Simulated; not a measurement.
# Zn2CdSr2, r2SCAN: a self-consistent calculation at fixed positions

Program: an electronic-structure code (development build), plane waves with its own PAW datasets. The cell is a known structure type with other elements put in, then strained and with its atoms displaced. It was generated, and needn't be a real material.

## Input

Lengths are in Å, energies in eV and positions fractional. Keys for the starting density, mixing and convergence are left out.

```yaml
crystal:
  lattice:
    - [-2.235791, 2.901951, 4.488907]
    - [4.448749, 0.000802, -0.011849]
    - [2.236835, 2.969892, -4.532279]
  atoms:
    - { symbol: Zn, position: [0.726655, 0.488889, 0.731032] }
    - { symbol: Zn, position: [0.24474, 0.486565, 0.261968] }
    - { symbol: Cd, position: [0.016661, 0.96882, 0.006793] }
    - { symbol: Sr, position: [0.681462, 0.169692, 0.310279] }
    - { symbol: Sr, position: [0.285757, 0.806121, 0.682507] }
kpoints:
  mp_grid: { grid: [4, 5, 4], shift: [0.0, 0.0, 0.0] }
magnetization:
  spin_polarized: false
scf:
  occupations: { method: fermi_dirac }
  lower_state_search: "off"
hamiltonian:
  pseudopotentials: { kind: paw }
  xc: r2scan
basis:
  ecutwfc: 500
```

## Result

- Free energy: -22030.4233 eV per cell, -4406.0847 eV per atom (its zero depends on the PAW datasets)
- Energy extrapolated to zero smearing: -22030.3803 eV per cell
- Valence electrons: 64
- k-points at the start of the run: 42
- Spin: not polarised

Electrons near each atom are the smooth valence density's integral over a sphere (radii in Å: Zn 1.40, Cd 1.40, Sr 1.40). The spheres may overlap, only waves up to 11 Å⁻¹ are summed, and the values aren't ionic charges.

| Atom | Electrons |
|---|---|
| Zn 1 | 11.29 |
| Zn 2 | 11.36 |
| Cd 3 | 18.95 |
| Sr 4 | 8.15 |
| Sr 5 | 8.15 |

Long-wave Fourier components of the smooth valence density, as its integral over the cell times exp(-iG·r), in electrons:

| h k l | d, Å | Re | Im |
|---|---|---|---|
| 0 0 1 | 4.953 | 9.47 | -0.90 |
| 1 0 0 | 4.886 | 11.2 | -2.37 |
| 1 0 -1 | 4.504 | 26.8 | -0.47 |
| 1 -1 -1 | 3.997 | -0.43 | -3.85 |
| 0 1 0 | 3.980 | 1.26 | 1.95 |
| 0 1 1 | 3.546 | 5.53 | 1.37 |
| 1 -1 0 | 3.545 | 4.56 | -4.72 |
| 1 0 1 | 2.936 | 5.65 | -2.67 |
| 1 -1 -2 | 2.804 | 21.1 | -2.93 |
| 0 1 -1 | 2.792 | 19.8 | 3.43 |
| 2 -1 -1 | 2.780 | 19.0 | -3.77 |
| 1 1 0 | 2.769 | 19.4 | 2.37 |
| 1 0 -2 | 2.690 | 17.4 | 0.09 |
| 2 0 -1 | 2.658 | 18.6 | -0.82 |

This state isn't known to be the ground state.
